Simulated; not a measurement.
# K2Fe3S6, PBE: a self-consistent calculation at fixed positions

Program: an electronic-structure code (development build), plane waves with its own PAW datasets. The cell is a crystal's, with a point defect. It was generated, and needn't be a real material.

## Input

Lengths are in Å, energies in eV and positions fractional. Keys for the starting density, mixing and convergence are left out.

```yaml
crystal:
  lattice:
    - [4.647219, 5.619811, 0.090687]
    - [4.450748, -5.458466, -0.005915]
    - [-0.050878, -0.047613, -5.73057]
  atoms:
    - { symbol: K, position: [0.665171, 0.33342, 0.774396] }
    - { symbol: K, position: [0.328457, 0.682244, 0.253682] }
    - { symbol: Fe, position: [0.857834, 0.863899, 0.014932] }
    - { symbol: Fe, position: [0.154313, 0.154003, 0.503322] }
    - { symbol: Fe, position: [0.144668, 0.145658, 0.006799] }
    - { symbol: S, position: [0.108069, 0.868225, 0.75076] }
    - { symbol: S, position: [0.869256, 0.129184, 0.249366] }
    - { symbol: S, position: [0.621332, 0.834103, 0.741786] }
    - { symbol: S, position: [0.394991, 0.156505, 0.24894] }
    - { symbol: S, position: [0.814933, 0.603077, 0.258841] }
    - { symbol: S, position: [0.172046, 0.411222, 0.738109] }
kpoints:
  mp_grid: { grid: [3, 3, 3], shift: [0.0, 0.0, 0.0] }
magnetization:
  spin_polarized: false
scf:
  occupations: { method: fermi_dirac }
  lower_state_search: "off"
hamiltonian:
  pseudopotentials: { kind: paw }
  xc: pbe
basis:
  ecutwfc: 420
```

## Result

- Free energy: -21932.6970 eV per cell, -1993.8815 eV per atom (its zero depends on the PAW datasets)
- Energy extrapolated to zero smearing: -21932.4658 eV per cell
- Valence electrons: 102
- k-points at the start of the run: 14
- Spin: not polarised

Electrons near each atom are the smooth valence density's integral over a sphere (radii in Å: K 1.40, Fe 1.40, S 1.32). The spheres may overlap, only waves up to 11 Å⁻¹ are summed, and the values aren't ionic charges.

| Atom | Electrons |
|---|---|
| K 1 | 7.79 |
| K 2 | 7.79 |
| Fe 3 | 15.68 |
| Fe 4 | 15.55 |
| Fe 5 | 15.60 |
| S 6 | 5.16 |
| S 7 | 5.18 |
| S 8 | 5.08 |
| S 9 | 5.25 |
| S 10 | 5.08 |
| S 11 | 5.21 |

Long-wave Fourier components of the smooth valence density, as its integral over the cell times exp(-iG·r), in electrons:

| h k l | d, Å | Re | Im |
|---|---|---|---|
| 1 0 0 | 7.151 | 23.4 | -11.4 |
| 0 1 0 | 6.908 | 24.0 | -11.7 |
| 0 0 1 | 5.729 | 14.4 | -1.74 |
| 1 -1 0 | 5.536 | 37.8 | 0.06 |
| 1 1 0 | 4.546 | -4.58 | -12.0 |
| 1 0 -1 | 4.526 | 11.5 | 12.1 |
| 1 0 1 | 4.418 | 5.48 | 11.5 |
| 0 1 -1 | 4.417 | 5.25 | 11.2 |
| 0 1 1 | 4.403 | 13.2 | 7.34 |
| 1 -1 -1 | 4.014 | 9.50 | -0.33 |
| 1 -1 1 | 3.949 | 15.1 | -0.97 |
| 1 1 -1 | 3.592 | 1.88 | 11.5 |
| 2 0 0 | 3.576 | -18.9 | -12.1 |
| 1 1 1 | 3.531 | -0.83 | 11.7 |

This state isn't known to be the ground state.
